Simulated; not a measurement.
# NC2H5, revPBE: a self-consistent calculation at fixed positions

Program: an electronic-structure code (development build), plane waves with its own PAW datasets. The system is an isolated atom, molecule or cluster in a periodic box.

## Input

Lengths are in Å, energies in eV and positions fractional. Keys for the starting density, mixing and convergence are left out.

```yaml
crystal:
  lattice:
    - [11.117154, 0.0, 0.0]
    - [0.0, 8.907496, 0.0]
    - [0.0, 0.0, 9.648272]
  atoms:
    - { symbol: "N", position: [0.49624987, 0.549577196, 0.547465817] }
    - { symbol: C, position: [0.626143801, 0.512021501, 0.531742421] }
    - { symbol: C, position: [0.41672197, 0.505448754, 0.458138336] }
    - { symbol: H, position: [0.632432947, 0.406747688, 0.49281056] }
    - { symbol: H, position: [0.674097941, 0.533369949, 0.62448161] }
    - { symbol: H, position: [0.666527777, 0.593252312, 0.455358168] }
    - { symbol: H, position: [0.325902059, 0.533224399, 0.467234212] }
    - { symbol: H, position: [0.448789723, 0.441937323, 0.37551839] }
kpoints:
  mp_grid: { grid: [1, 1, 1], shift: [0.0, 0.0, 0.0] }
magnetization:
  spin_polarized: false
scf:
  occupations: { method: fermi_dirac }
  lower_state_search: "off"
hamiltonian:
  pseudopotentials: { kind: paw }
  xc: revpbe
basis:
  ecutwfc: 420
```

## Result

- Free energy: -968.6272 eV per cell, -121.0784 eV per atom (its zero depends on the PAW datasets)
- Energy extrapolated to zero smearing: -968.6272 eV per cell
- Valence electrons: 18
- k-points at the start of the run: 1
- Spin: not polarised

Electrons near each atom are the smooth valence density's integral over a sphere (radii in Å: N 1.02, C 1.06, H 0.66). The spheres may overlap, only waves up to 11 Å⁻¹ are summed, and the values aren't ionic charges.

| Atom | Electrons |
|---|---|
| N 1 | 5.31 |
| C 2 | 4.73 |
| C 3 | 4.81 |
| H 4 | 0.99 |
| H 5 | 0.92 |
| H 6 | 0.84 |
| H 7 | 0.93 |
| H 8 | 0.95 |

Long-wave Fourier components of the smooth valence density, as its integral over the cell times exp(-iG·r), in electrons:

| h k l | d, Å | Re | Im |
|---|---|---|---|
| 1 0 0 | 11.117 | -13.9 | 1.90 |
| 0 0 1 | 9.648 | -16.1 | 0.83 |
| 0 1 0 | 8.908 | -16.3 | 2.02 |
| 1 0 1 | 7.287 | 10.9 | -2.33 |
| 1 0 -1 | 7.287 | 14.0 | -1.05 |
| 1 1 0 | 6.951 | 12.4 | -3.21 |
| 1 -1 0 | 6.951 | 12.9 | 0.01 |
| 0 1 1 | 6.545 | 13.9 | -2.61 |
| 0 1 -1 | 6.545 | 15.3 | -1.08 |
| 1 1 1 | 5.640 | -8.98 | 3.48 |
| 1 1 -1 | 5.640 | -13.3 | 2.34 |
| 1 -1 1 | 5.640 | -10.6 | 0.51 |
| 1 -1 -1 | 5.640 | -12.3 | -0.65 |
| 2 0 0 | 5.559 | 5.42 | -1.26 |

This state isn't known to be the ground state.
